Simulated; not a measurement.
# YB2Ru3, PBE: a self-consistent calculation at fixed positions

Program: an electronic-structure code (development build), plane waves with its own PAW datasets. The cell is disordered. It was generated, and needn't be a real material.

## Input

Lengths are in Å, energies in eV and positions fractional. Keys for the starting density, mixing and convergence are left out.

```yaml
crystal:
  lattice:
    - [5.264476, -0.604103, 0.825425]
    - [0.08549, 4.200704, -0.118332]
    - [-0.672203, 1.25227, 3.9325]
  atoms:
    - { symbol: "Y", position: [0.815039, 0.258859, 0.003932] }
    - { symbol: B, position: [0.587045, 0.221847, 0.498027] }
    - { symbol: B, position: [0.672231, 0.810229, 0.73949] }
    - { symbol: Ru, position: [0.430852, 0.763737, 0.262423] }
    - { symbol: Ru, position: [0.194333, 0.142945, 0.616437] }
    - { symbol: Ru, position: [0.968864, 0.674286, 0.406095] }
kpoints:
  mp_grid: { grid: [4, 5, 5], shift: [0.0, 0.0, 0.5] }
magnetization:
  spin_polarized: false
scf:
  occupations: { method: fermi_dirac }
  lower_state_search: "off"
hamiltonian:
  pseudopotentials: { kind: paw }
  xc: pbe
basis:
  ecutwfc: 420
```

## Result

- Free energy: -21793.1927 eV per cell, -3632.1988 eV per atom (its zero depends on the PAW datasets)
- Energy extrapolated to zero smearing: -21793.0961 eV per cell
- Valence electrons: 65
- k-points at the start of the run: 51
- Spin: not polarised

Electrons near each atom are the smooth valence density's integral over a sphere (radii in Å: Y 1.40, B 1.15, Ru 1.40). The spheres may overlap, only waves up to 11 Å⁻¹ are summed, and the values aren't ionic charges.

| Atom | Electrons |
|---|---|
| Y 1 | 9.35 |
| B 2 | 2.88 |
| B 3 | 2.72 |
| Ru 4 | 15.03 |
| Ru 5 | 15.10 |
| Ru 6 | 15.30 |

Long-wave Fourier components of the smooth valence density, as the integral over the cell of the density times exp(-iG·r), in electrons:

| h k l | d, Å | Re | Im |
|---|---|---|---|
| 1 0 0 | 5.336 | 5.85 | -4.69 |
| 0 1 0 | 4.032 | 3.64 | 6.00 |
| 0 0 1 | 4.026 | -14.7 | -8.78 |
| 1 -1 0 | 3.362 | -3.81 | -2.30 |
| 0 1 1 | 3.326 | 17.9 | -0.22 |
| 1 0 -1 | 3.248 | -8.68 | 5.00 |
| 1 0 1 | 3.181 | -4.60 | 15.4 |
| 1 1 0 | 3.089 | -3.97 | -11.2 |
| 1 -1 -1 | 2.945 | -12.3 | -1.18 |
| 1 1 1 | 2.715 | 12.2 | -6.81 |
| 2 0 0 | 2.668 | 3.62 | 5.74 |
| 0 1 -1 | 2.531 | -16.3 | -10.2 |
| 1 -1 1 | 2.325 | -2.76 | 18.6 |
| 2 -1 0 | 2.321 | 2.82 | -21.0 |

This state isn't known to be the ground state.
